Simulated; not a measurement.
# KEuS2, r2SCANh: a self-consistent calculation at fixed positions

Program: an electronic-structure code (development build), plane waves with its own PAW datasets. The cell is a known structure type with other elements put in, at an estimated volume. It was generated, and needn't be a real material.

## Input

Lengths are in Å, energies in eV and positions fractional. Keys for the starting density, mixing and convergence are left out.

```yaml
crystal:
  lattice:
    - [2.098277, 3.634319, 0.0]
    - [-2.098277, 3.634319, 0.0]
    - [0.0, -2.422879, 7.43626]
  atoms:
    - { symbol: K, position: [0.0, 0.0, 0.0] }
    - { symbol: Eu, position: [0.5, 0.5, 0.5], spin: 7.0 }
    - { symbol: S, position: [0.2352, 0.2352, 0.7056] }
    - { symbol: S, position: [0.7648, 0.7648, 0.2944] }
kpoints:
  mp_grid: { grid: [3, 3, 1], shift: [0, 0, 0] }
magnetization:
  spin_polarized: true
scf:
  occupations: { method: fermi_dirac, width: 0.0871 }
hamiltonian:
  pseudopotentials: { kind: paw }
  xc: r2scanh
basis:
  ecutwfc: 500
```

## Result

The hybrid ran on the mesh above. Its free energy and density were then corrected to a 5×5×3 mesh, by adding the change that an r2SCAN run showed between the two meshes.

- Free energy: -12140.4840 eV per cell, -3035.1210 eV per atom (its zero depends on the PAW datasets)
- Valence electrons: 38
- k-points at the start of the run: 4
- Spin: collinear
- Total spin moment of the cell: about 6.0 μB

Electrons near each atom are the smooth valence density's integral over a sphere (radii in Å: K 1.40, Eu 1.40, S 1.32). The spheres may overlap, only waves up to 11 Å⁻¹ are summed, and the values aren't ionic charges. The spin moments are the program's own, from other spheres that don't overlap.

| Atom | Electrons | Spin moment, μB |
|---|---|---|
| K 1 | 7.83 | -0.01 |
| Eu 2 | 14.57 | 6.25 |
| S 3 | 5.35 | -0.14 |
| S 4 | 5.35 | -0.14 |

Long-wave Fourier components of the smooth valence density, as its integral over the cell times exp(-iG·r), in electrons:

| h k l | d, Å | Re | Im |
|---|---|---|---|
| 0 0 1 | 7.436 | -10.1 | 0.00 |
| 0 0 2 | 3.718 | 11.0 | 0.00 |
| 1 0 0 | 3.587 | -4.46 | 0.00 |
| 0 1 0 | 3.587 | -4.46 | 0.00 |
| 1 1 -1 | 3.587 | -4.46 | 0.00 |
| 1 0 -1 | 3.455 | 9.78 | 0.00 |
| 0 1 -1 | 3.455 | 9.78 | 0.00 |
| 1 1 0 | 3.455 | 9.78 | 0.00 |
| 0 1 1 | 3.045 | 20.0 | 0.00 |
| 1 0 1 | 3.045 | 20.0 | 0.00 |
| 1 1 -2 | 3.045 | 20.0 | 0.00 |
| 1 0 -2 | 2.818 | -2.13 | 0.00 |
| 1 1 1 | 2.818 | -2.13 | 0.00 |
| 0 1 -2 | 2.818 | -2.13 | 0.00 |

This state isn't known to be the ground state.
